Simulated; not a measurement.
# Ga2Nd4, HSE06: a self-consistent calculation at fixed positions

Program: an electronic-structure code (development build), plane waves with its own PAW datasets. The cell is a known structure type with other elements put in, at an estimated volume. It was generated, and needn't be a real material.

## Input

Lengths are in Å, energies in eV and positions fractional. Keys for the starting density, mixing and convergence are left out.

```yaml
crystal:
  lattice:
    - [0.0, 0.0, 6.14277744]
    - [3.78938265, -3.78938265, 3.07138823]
    - [3.78938265, 3.78938265, -3.07138823]
  atoms:
    - { symbol: Ga, position: [0.25, 0.0, 0.0] }
    - { symbol: Ga, position: [0.75, 0.0, 0.0] }
    - { symbol: Nd, position: [0.6543, 0.5, 0.8086], spin: 3.0 }
    - { symbol: Nd, position: [0.1543, 0.1914, 0.5], spin: 3.0 }
    - { symbol: Nd, position: [0.3457, 0.5, 0.1914], spin: 3.0 }
    - { symbol: Nd, position: [0.8457, 0.8086, 0.5], spin: 3.0 }
kpoints:
  mp_grid: { grid: [4, 4, 4], shift: [0, 0, 0] }
magnetization:
  spin_polarized: true
scf:
  occupations: { method: fermi_dirac }
hamiltonian:
  pseudopotentials: { kind: paw }
  xc: hse06
basis:
  ecutwfc: 420
```

## Result

- Free energy: -36904.8618 eV per cell, -6150.8103 eV per atom (its zero depends on the PAW datasets)
- Energy extrapolated to zero smearing: -36904.7853 eV per cell
- Valence electrons: 82
- k-points at the start of the run: 13
- Spin: collinear
- Total spin moment of the cell: about 17.5 μB

Electrons near each atom are the smooth valence density's integral over a sphere (radii in Å: Ga 1.40, Nd 1.40). The spheres may overlap, only waves up to 11 Å⁻¹ are summed, and the values aren't ionic charges. The spin moments are the program's own, from other spheres that don't overlap.

| Atom | Electrons | Spin moment, μB |
|---|---|---|
| Ga 1 | 11.95 | 0.08 |
| Ga 2 | 11.95 | 0.08 |
| Nd 3 | 11.46 | 3.55 |
| Nd 4 | 11.46 | 3.55 |
| Nd 5 | 11.46 | 3.55 |
| Nd 6 | 11.46 | 3.55 |

Long-wave Fourier components of the smooth valence density, as its integral over the cell times exp(-iG·r), in electrons:

| h k l | d, Å | Re | Im |
|---|---|---|---|
| 0 0 1 | 5.359 | 9.39 | 0.00 |
| 0 1 0 | 5.359 | 9.39 | 0.00 |
| 0 1 1 | 3.789 | 8.47 | 0.00 |
| 0 1 -1 | 3.789 | 8.47 | 0.00 |
| 2 1 -1 | 3.071 | 7.97 | -0.02 |
| 1 0 1 | 2.968 | -19.6 | 0.01 |
| 1 0 -2 | 2.968 | 19.6 | -0.01 |
| 1 1 1 | 2.968 | 19.6 | -0.01 |
| 1 1 -2 | 2.968 | -19.6 | 0.01 |
| 1 2 0 | 2.968 | -19.6 | 0.01 |
| 1 2 -1 | 2.968 | 19.6 | -0.01 |
| 1 -1 0 | 2.968 | 19.6 | -0.01 |
| 1 -1 -1 | 2.968 | -19.6 | 0.01 |
| 0 0 2 | 2.679 | 19.6 | 0.00 |

This state isn't known to be the ground state. A hybrid can settle in a wrong state on a partly filled d or f shell, so these values are doubtful.
